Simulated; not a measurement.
# S2Cl8Sm4, a composed functional: a self-consistent calculation at fixed positions

Program: an electronic-structure code (development build), plane waves with its own PAW datasets. The cell is a crystal's, with a point defect. It was generated, and needn't be a real material.

## Input

Lengths are in Å, energies in eV and positions fractional. Keys for the starting density, mixing and convergence are left out.

```yaml
crystal:
  lattice:
    - [0.108579, 6.44769, 0.121875]
    - [7.371623, -3.094809, 0.00042]
    - [0.905606, -0.115802, -7.223252]
  atoms:
    - { symbol: S, position: [0.940679, 0.993565, 0.738231] }
    - { symbol: Cl, position: [0.0681, 0.996657, 0.255449] }
    - { symbol: Cl, position: [0.304504, 0.835367, 0.899729] }
    - { symbol: Cl, position: [0.47925, 0.187596, 0.584791] }
    - { symbol: Cl, position: [0.708429, 0.171951, 0.09755] }
    - { symbol: Cl, position: [0.498063, 0.829394, 0.416912] }
    - { symbol: Cl, position: [0.145083, 0.446563, 0.65637] }
    - { symbol: S, position: [0.701017, 0.555297, 0.816417] }
    - { symbol: Cl, position: [0.837399, 0.554113, 0.338127] }
    - { symbol: Cl, position: [0.32263, 0.448916, 0.189169] }
    - { symbol: Sm, position: [0.342961, 0.219226, 0.954833] }
    - { symbol: Sm, position: [0.097644, 0.796142, 0.565658] }
    - { symbol: Sm, position: [0.696772, 0.787393, 0.075967] }
    - { symbol: Sm, position: [0.894651, 0.194619, 0.436168] }
kpoints:
  mp_grid: { grid: [3, 3, 3], shift: [0.5, 0.0, 0.5] }
magnetization:
  spin_polarized: false
scf:
  occupations: { method: fermi_dirac }
  lower_state_search: "off"
hamiltonian:
  pseudopotentials: { kind: paw }
  xc:
    exchange: { pbe: { weight: 1.0, kappa: 0.478, mu: 0.1706 } }
    correlation: pbe
total_charge: -2
basis:
  ecutwfc: 420
```

## Result

- Free energy: -43022.6830 eV per cell, -3073.0488 eV per atom (its zero depends on the PAW datasets)
- Energy extrapolated to zero smearing: -43020.9699 eV per cell
- Valence electrons: 134
- k-points at the start of the run: 14
- Spin: not polarised

Electrons near each atom are the smooth valence density's integral over a sphere (radii in Å: S 1.32, Cl 1.28, Sm 1.40). The spheres may overlap, only waves up to 11 Å⁻¹ are summed, and the values aren't ionic charges.

| Atom | Electrons |
|---|---|
| S 1 | 5.46 |
| Cl 2 | 6.38 |
| Cl 3 | 6.27 |
| Cl 4 | 6.24 |
| Cl 5 | 6.30 |
| Cl 6 | 6.26 |
| Cl 7 | 6.25 |
| S 8 | 5.28 |
| Cl 9 | 6.27 |
| Cl 10 | 6.26 |
| Sm 11 | 13.73 |
| Sm 12 | 13.82 |
| Sm 13 | 13.72 |
| Sm 14 | 13.79 |

Long-wave Fourier components of the smooth valence density, as its integral over the cell times exp(-iG·r), in electrons:

| h k l | d, Å | Re | Im |
|---|---|---|---|
| 0 1 0 | 7.372 | 14.9 | -0.03 |
| 0 0 1 | 7.227 | -3.41 | -3.96 |
| 1 0 0 | 5.988 | 6.79 | 0.57 |
| 1 -1 0 | 5.821 | 10.2 | -3.31 |
| 0 1 1 | 5.492 | -1.76 | -1.94 |
| 0 1 -1 | 4.883 | 0.29 | -0.15 |
| 1 -1 -1 | 4.721 | 7.52 | 1.81 |
| 1 0 1 | 4.641 | -10.8 | 1.21 |
| 1 0 -1 | 4.581 | -40.4 | 0.16 |
| 1 -1 1 | 4.367 | 35.8 | -5.60 |
| 1 1 0 | 3.982 | -0.49 | 3.61 |
| 1 -2 0 | 3.837 | -5.10 | -0.66 |
| 0 2 0 | 3.686 | -23.9 | 1.40 |
| 0 0 2 | 3.613 | 18.6 | -3.80 |

This state isn't known to be the ground state.
